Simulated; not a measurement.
# Na2Te2, r2SCAN: a self-consistent calculation at fixed positions

Program: an electronic-structure code (development build), plane waves with its own PAW datasets. The cell is a known structure type with other elements put in, at an estimated volume. It was generated, and needn't be a real material.

## Input

Lengths are in Å, energies in eV and positions fractional. Keys for the starting density, mixing and convergence are left out.

```yaml
crystal:
  lattice:
    - [0.0, 4.195551, 0.0]
    - [4.195551, 0.0, 0.0]
    - [2.097776, 2.097776, -6.247474]
  atoms:
    - { symbol: Na, position: [0.111, 0.111, 0.778] }
    - { symbol: Na, position: [0.889, 0.889, 0.222] }
    - { symbol: Te, position: [0.323, 0.323, 0.354] }
    - { symbol: Te, position: [0.677, 0.677, 0.646] }
kpoints:
  mp_grid: { grid: [5, 5, 3], shift: [0.0, 0.0, 0.0] }
magnetization:
  spin_polarized: false
scf:
  occupations: { method: fermi_dirac }
  lower_state_search: "off"
hamiltonian:
  pseudopotentials: { kind: paw }
  xc: r2scan
basis:
  ecutwfc: 500
```

## Result

- Free energy: -16967.5685 eV per cell, -4241.8921 eV per atom (its zero depends on the PAW datasets)
- Energy extrapolated to zero smearing: -16967.5057 eV per cell
- Valence electrons: 50
- k-points at the start of the run: 24
- Spin: not polarised

Electrons near each atom are the smooth valence density's integral over a sphere (radii in Å: Na 1.40, Te 1.40). The spheres may overlap, only waves up to 11 Å⁻¹ are summed, and the values aren't ionic charges.

| Atom | Electrons |
|---|---|
| Na 1 | 8.40 |
| Na 2 | 8.40 |
| Te 3 | 14.09 |
| Te 4 | 14.09 |

Long-wave Fourier components of the smooth valence density, as its integral over the cell times exp(-iG·r), in electrons:

| h k l | d, Å | Re | Im |
|---|---|---|---|
| 0 0 1 | 6.247 | -14.2 | 0.00 |
| 0 1 0 | 3.977 | 0.87 | 0.00 |
| 1 0 0 | 3.977 | 0.87 | 0.00 |
| 0 1 1 | 3.977 | 0.87 | 0.00 |
| 1 0 1 | 3.977 | 0.87 | 0.00 |
| 0 0 2 | 3.124 | -17.9 | 0.00 |
| 1 1 1 | 2.967 | 31.7 | 0.00 |
| 1 -1 0 | 2.967 | 31.7 | 0.00 |
| 0 1 2 | 2.956 | 11.4 | 0.00 |
| 0 1 -1 | 2.956 | 11.4 | 0.00 |
| 1 0 2 | 2.956 | 11.4 | 0.00 |
| 1 0 -1 | 2.956 | 11.4 | 0.00 |
| 1 1 0 | 2.680 | -8.08 | 0.00 |
| 1 1 2 | 2.680 | -8.08 | 0.00 |

This state isn't known to be the ground state.
